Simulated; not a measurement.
# CoScF6, PBE: a self-consistent calculation at fixed positions

Program: an electronic-structure code (development build), plane waves with its own PAW datasets. The cell is a known structure type with other elements put in, then strained and with its atoms displaced. It was generated, and needn't be a real material.

## Input

Lengths are in Å, energies in eV and positions fractional. Keys for the starting density, mixing and convergence are left out.

```yaml
crystal:
  lattice:
    - [5.459392, -0.002225, 0.001636]
    - [-2.731623, 4.728172, -0.009009]
    - [-2.728944, 1.568735, 4.659844]
  atoms:
    - { symbol: Co, position: [0.94959, 8.4e-05, 0.012828] }
    - { symbol: Sc, position: [0.492288, 0.523208, 0.479378] }
    - { symbol: F, position: [0.21394, 0.298685, 0.233948] }
    - { symbol: F, position: [0.735534, 0.665613, 0.223144] }
    - { symbol: F, position: [0.349791, 0.855549, 0.211034] }
    - { symbol: F, position: [0.851584, 0.724252, 0.776641] }
    - { symbol: F, position: [0.252287, 0.311656, 0.785339] }
    - { symbol: F, position: [0.579384, 0.134477, 0.713694] }
kpoints:
  mp_grid: { grid: [4, 4, 4], shift: [0.5, 0.5, 0.0] }
magnetization:
  spin_polarized: true
scf:
  occupations: { method: fermi_dirac }
hamiltonian:
  pseudopotentials: { kind: paw }
  xc: pbe
basis:
  ecutwfc: 420
```

## Result

- Free energy: -12116.5920 eV per cell, -1514.5740 eV per atom (its zero depends on the PAW datasets)
- Energy extrapolated to zero smearing: -12116.5447 eV per cell
- Valence electrons: 70
- k-points at the start of the run: 32
- Spin: collinear
- Total spin moment of the cell: about 4.0 μB

Electrons near each atom are the smooth valence density's integral over a sphere (radii in Å: Co 1.39, Sc 1.40, F 0.96). The spheres may overlap, only waves up to 11 Å⁻¹ are summed, and the values aren't ionic charges. The spin moments are the program's own, from other spheres that don't overlap.

| Atom | Electrons | Spin moment, μB |
|---|---|---|
| Co 1 | 16.28 | 2.85 |
| Sc 2 | 10.24 | 0.01 |
| F 3 | 6.75 | 0.10 |
| F 4 | 6.73 | 0.19 |
| F 5 | 6.69 | 0.07 |
| F 6 | 6.67 | 0.11 |
| F 7 | 6.65 | 0.17 |
| F 8 | 6.67 | 0.14 |

Long-wave Fourier components of the smooth valence density, as its integral over the cell times exp(-iG·r), in electrons:

| h k l | d, Å | Re | Im |
|---|---|---|---|
| 0 0 1 | 4.663 | 10.5 | -2.20 |
| 0 1 0 | 4.483 | 5.87 | 1.22 |
| 1 -1 -1 | 4.477 | 3.72 | 5.54 |
| 1 0 0 | 4.476 | 0.67 | 0.72 |
| 1 -1 0 | 3.922 | 29.0 | 1.69 |
| 1 0 -1 | 3.918 | 27.4 | 1.69 |
| 0 1 1 | 3.910 | 27.5 | 3.01 |
| 0 1 -1 | 2.816 | 9.26 | -0.38 |
| 1 0 1 | 2.810 | 12.5 | 2.97 |
| 1 -1 -2 | 2.809 | 9.31 | 2.68 |
| 1 -2 -1 | 2.730 | 5.04 | 6.26 |
| 2 -1 -1 | 2.730 | 6.02 | 5.31 |
| 1 1 0 | 2.728 | -1.62 | 4.97 |
| 1 -1 1 | 2.410 | 11.7 | 0.48 |

This state isn't known to be the ground state.
